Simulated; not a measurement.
# Cu8SrAs4, PBE: a self-consistent calculation at fixed positions

Program: an electronic-structure code (development build), plane waves with its own PAW datasets. The cell is a slab in vacuum. It was generated, and needn't be a real material.

## Input

Lengths are in Å, energies in eV and positions fractional. Keys for the starting density, mixing and convergence are left out.

```yaml
crystal:
  lattice:
    - [8.017034, 0.0, 0.0]
    - [-0.215515, -7.849475, 0.0]
    - [0.0, 0.0, 19.84478417]
  atoms:
    - { symbol: Cu, position: [0.363052, 0.369144, 0.43235039], spin: 1.0 }
    - { symbol: Cu, position: [0.496302, 0.571296, 0.54944868], spin: 1.0 }
    - { symbol: Cu, position: [0.663906, 0.599971, 0.42832414], spin: 1.0 }
    - { symbol: Cu, position: [0.682412, 0.307981, 0.49547379], spin: 1.0 }
    - { symbol: Cu, position: [0.496306, 0.862789, 0.47256541], spin: 1.0 }
    - { symbol: Cu, position: [0.956616, 0.493995, 0.48430549], spin: 1.0 }
    - { symbol: Cu, position: [0.647337, 0.989945, 0.57167587], spin: 1.0 }
    - { symbol: Cu, position: [0.224745, 0.360292, 0.55503996], spin: 1.0 }
    - { symbol: Sr, position: [0.011315, 0.993746, 0.43497717] }
    - { symbol: As, position: [0.217074, 0.592533, 0.47986253] }
    - { symbol: As, position: [0.73947, 0.749831, 0.54542527] }
    - { symbol: As, position: [0.934374, 0.214475, 0.56172724] }
    - { symbol: As, position: [0.406334, 0.113723, 0.51162068] }
kpoints:
  mp_grid: { grid: [3, 3, 1], shift: [0.0, 0.5, 0.0] }
magnetization:
  spin_polarized: true
scf:
  occupations: { method: gaussian, width: 0.0441 }
hamiltonian:
  pseudopotentials: { kind: paw }
  xc: pbe
efield:
  axis: 3
  dipole_correction: true
  amplitude: 0.152
basis:
  ecutwfc: 420
```

## Result

- Free energy: -75963.5737 eV per cell, -5843.3518 eV per atom (its zero depends on the PAW datasets)
- Energy extrapolated to zero smearing: -75963.5732 eV per cell
- Valence electrons: 222
- k-points at the start of the run: 5
- Spin: collinear, with every site's spin moment under 0.01 μB

Electrons near each atom are the smooth valence density's integral over a sphere (radii in Å: Cu 1.40, Sr 1.40, As 1.40). The spheres may overlap, only waves up to 11 Å⁻¹ are summed, and the values aren't ionic charges.

| Atom | Electrons |
|---|---|
| Cu 1 | 18.35 |
| Cu 2 | 18.31 |
| Cu 3 | 18.19 |
| Cu 4 | 18.28 |
| Cu 5 | 18.48 |
| Cu 6 | 18.45 |
| Cu 7 | 18.60 |
| Cu 8 | 18.40 |
| Sr 9 | 7.91 |
| As 10 | 14.18 |
| As 11 | 14.17 |
| As 12 | 13.86 |
| As 13 | 14.09 |

Long-wave Fourier components of the smooth valence density, as its integral over the cell times exp(-iG·r), in electrons:

| h k l | d, Å | Re | Im |
|---|---|---|---|
| 0 0 1 | 19.845 | -210 | 3.95 |
| 0 0 2 | 9.922 | 175 | -7.48 |
| 1 0 0 | 8.014 | -44.1 | 16.5 |
| 0 1 0 | 7.849 | -39.5 | -12.3 |
| 1 0 1 | 7.431 | 35.9 | -13.4 |
| 1 0 -1 | 7.431 | 47.1 | -16.4 |
| 0 1 1 | 7.299 | 43.7 | 22.2 |
| 0 1 -1 | 7.299 | 32.2 | 0.95 |
| 0 0 3 | 6.615 | -126 | 10.1 |
| 1 0 2 | 6.234 | -24.3 | 8.11 |
| 1 0 -2 | 6.234 | -44.1 | 13.0 |
| 0 1 2 | 6.156 | -44.0 | -28.0 |
| 0 1 -2 | 6.156 | -23.1 | 8.85 |
| 1 -1 0 | 5.686 | 15.0 | 35.6 |

This state isn't known to be the ground state.
